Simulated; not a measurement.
# IrMn3N, PBE with spin-orbit coupling: a self-consistent calculation at fixed positions

Program: an electronic-structure code (development build), plane waves with its own PAW datasets. The cell is strained, with displaced atoms. It was generated, and needn't be a real material.

## Input

Lengths are in Å, energies in eV and positions fractional. Keys for the starting density, mixing and convergence are left out.

```yaml
crystal:
  lattice:
    - [3.907684, -0.005057, -0.008298]
    - [-0.005057, 3.913317, 0.002116]
    - [-0.008298, 0.002116, 3.907484]
  atoms:
    - { symbol: Ir, position: [0.011374, 0.008539, 0.007732], spin: 1, spin_axis: [-0.00212, 0.00054, 1.0] }
    - { symbol: Mn, position: [0.000174, 0.490742, 0.481719], spin: 4.5, spin_axis: [-0.00212, 0.00054, 1.0] }
    - { symbol: Mn, position: [0.503335, 0.984317, 0.509286], spin: 4.5, spin_axis: [-0.00212, 0.00054, 1.0] }
    - { symbol: Mn, position: [0.509015, 0.499122, 0.004814], spin: 4.5, spin_axis: [-0.00212, 0.00054, 1.0] }
    - { symbol: "N", position: [0.518367, 0.496131, 0.502438] }
kpoints:
  mp_grid: { grid: [5, 5, 5], shift: [0.0, 0.0, 0.0] }
magnetization:
  noncollinear: true
  spin_orbit: true
scf:
  occupations: { method: cold, width: 0.0212 }
hamiltonian:
  pseudopotentials: { kind: paw_fr }
  xc: pbe
basis:
  ecutwfc: 420
```

## Result

- Free energy: -24049.5247 eV per cell, -4809.9049 eV per atom (its zero depends on the PAW datasets)
- Energy extrapolated to zero smearing: -24049.5247 eV per cell
- Valence electrons: 67
- k-points at the start of the run: 125
- Spin: spinor wavefunctions
- Total spin moment of the cell: about (0.0, 0.0, 0.0) μB

Electrons near each atom are the smooth valence density's integral over a sphere (radii in Å: Ir 1.40, Mn 1.40, N 1.02). The spheres may overlap, only waves up to 11 Å⁻¹ are summed, and the values aren't ionic charges. The spin moments are the program's own, under a smooth weight round each atom that overlaps its neighbours', so an atom can show some of a neighbour's spin and they needn't add up to the total.

| Atom | Electrons | Spin moment (x, y, z), μB |
|---|---|---|
| Ir 1 | 15.92 | 0.00, 0.00, -0.01 |
| Mn 2 | 14.99 | 1.65, 1.38, -1.35 |
| Mn 3 | 14.95 | -0.46, -2.47, -0.61 |
| Mn 4 | 14.96 | -1.23, 1.10, 1.93 |
| N 5 | 5.21 | 0.00, 0.00, -0.01 |

Long-wave Fourier components of the smooth valence density, as its integral over the cell times exp(-iG·r), in electrons:

| h k l | d, Å | Re | Im |
|---|---|---|---|
| 0 1 0 | 3.913 | -3.55 | -0.34 |
| 1 0 0 | 3.908 | -3.48 | 0.49 |
| 0 0 1 | 3.908 | -3.41 | -1.58 |
| 1 0 -1 | 2.769 | 2.43 | 1.25 |
| 1 -1 0 | 2.769 | 2.42 | 0.55 |
| 0 1 1 | 2.767 | 2.19 | 0.64 |
| 0 1 -1 | 2.764 | 2.48 | -2.39 |
| 1 1 0 | 2.762 | 2.31 | -3.28 |
| 1 0 1 | 2.757 | 2.33 | -2.56 |
| 1 -1 -1 | 2.263 | 29.4 | -1.70 |
| 1 1 -1 | 2.258 | 29.4 | 0.16 |
| 1 -1 1 | 2.255 | 29.3 | -1.85 |
| 1 1 1 | 2.253 | 29.2 | 0.01 |
| 0 2 0 | 1.957 | 29.1 | 1.88 |

This state isn't known to be the ground state.
